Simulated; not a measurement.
# LuFe2O4, r2SCAN +U: a self-consistent calculation at fixed positions

Program: an electronic-structure code (development build), plane waves with its own PAW datasets. The cell matches entry 9007824 of the Crystallography Open Database, at 0.993 times its volume per atom.

## Input

Lengths are in Å, energies in eV and positions fractional. Keys for the starting density, mixing and convergence are left out.

```yaml
crystal:
  lattice:
    - [3.432409, 0.0, 0.0]
    - [-1.716204, 2.972556, 0.0]
    - [0.0, -1.981701, 8.406608]
  atoms:
    - { symbol: Lu, position: [0.0, 0.0, 0.0] }
    - { symbol: Fe, position: [0.21518, 0.43036, 0.64554] }
    - { symbol: Fe, position: [0.78482, 0.56964, 0.35446] }
    - { symbol: O, position: [0.1281, 0.2562, 0.3843] }
    - { symbol: O, position: [0.8719, 0.7438, 0.6157] }
    - { symbol: O, position: [0.2926, 0.5852, 0.8778] }
    - { symbol: O, position: [0.7074, 0.4148, 0.1222] }
kpoints:
  mp_grid: { grid: [6, 6, 2], shift: [0.0, 0.5, 0.0] }
magnetization:
  spin_polarized: true
scf:
  occupations: { method: fermi_dirac, width: 0.1354 }
hamiltonian:
  pseudopotentials: { kind: paw }
  xc: r2scan
  hubbard:
    projectors: all-electron-ortho-atomic
    sites:
      - { species: Fe, l: d, u_eff: 1.86 }
      - { species: O, l: p, u_eff: 0.0 }
    v: [{ species: [Fe, O], l: [d, p], v: 0.39, r_cut: 2.343 }]
basis:
  ecutwfc: 500
```

## Result

- Free energy: -25994.7146 eV per cell, -3713.5307 eV per atom (its zero depends on the PAW datasets)
- Energy extrapolated to zero smearing: -25994.6838 eV per cell
- Valence electrons: 81
- k-points at the start of the run: 36 (the crystal's symmetry wasn't imposed)
- Spin: collinear
- Total spin moment of the cell: about -9.0 μB

Electrons near each atom are the smooth valence density's integral over a sphere (radii in Å: Lu 1.40, Fe 1.40, O 0.95). The spheres may overlap, only waves up to 11 Å⁻¹ are summed, and the values aren't ionic charges. The spin moments are the program's own, from other spheres that don't overlap.

| Atom | Electrons | Spin moment, μB |
|---|---|---|
| Lu 1 | 23.09 | -0.01 |
| Fe 2 | 15.66 | -3.64 |
| Fe 3 | 15.66 | -3.64 |
| O 4 | 5.76 | -0.33 |
| O 5 | 5.76 | -0.33 |
| O 6 | 5.81 | -0.10 |
| O 7 | 5.81 | -0.10 |

Long-wave Fourier components of the smooth valence density, as its integral over the cell times exp(-iG·r), in electrons:

| h k l | d, Å | Re | Im |
|---|---|---|---|
| 0 0 1 | 8.407 | 4.74 | 0.00 |
| 0 0 2 | 4.203 | 15.1 | 0.00 |
| 0 1 -1 | 2.952 | 25.7 | 0.00 |
| 1 0 0 | 2.952 | 25.8 | 0.00 |
| 1 -1 0 | 2.952 | 25.8 | 0.00 |
| 0 1 0 | 2.893 | -11.1 | 0.00 |
| 1 0 -1 | 2.893 | -11.1 | 0.00 |
| 1 -1 1 | 2.893 | -11.1 | 0.00 |
| 0 0 3 | 2.802 | 35.7 | 0.00 |
| 0 1 -2 | 2.689 | 25.3 | 0.00 |
| 1 0 1 | 2.689 | 25.3 | 0.00 |
| 1 -1 -1 | 2.689 | 25.3 | 0.00 |
| 0 1 1 | 2.561 | 20.7 | 0.00 |
| 1 0 -2 | 2.561 | 20.7 | 0.00 |

This state isn't known to be the ground state.
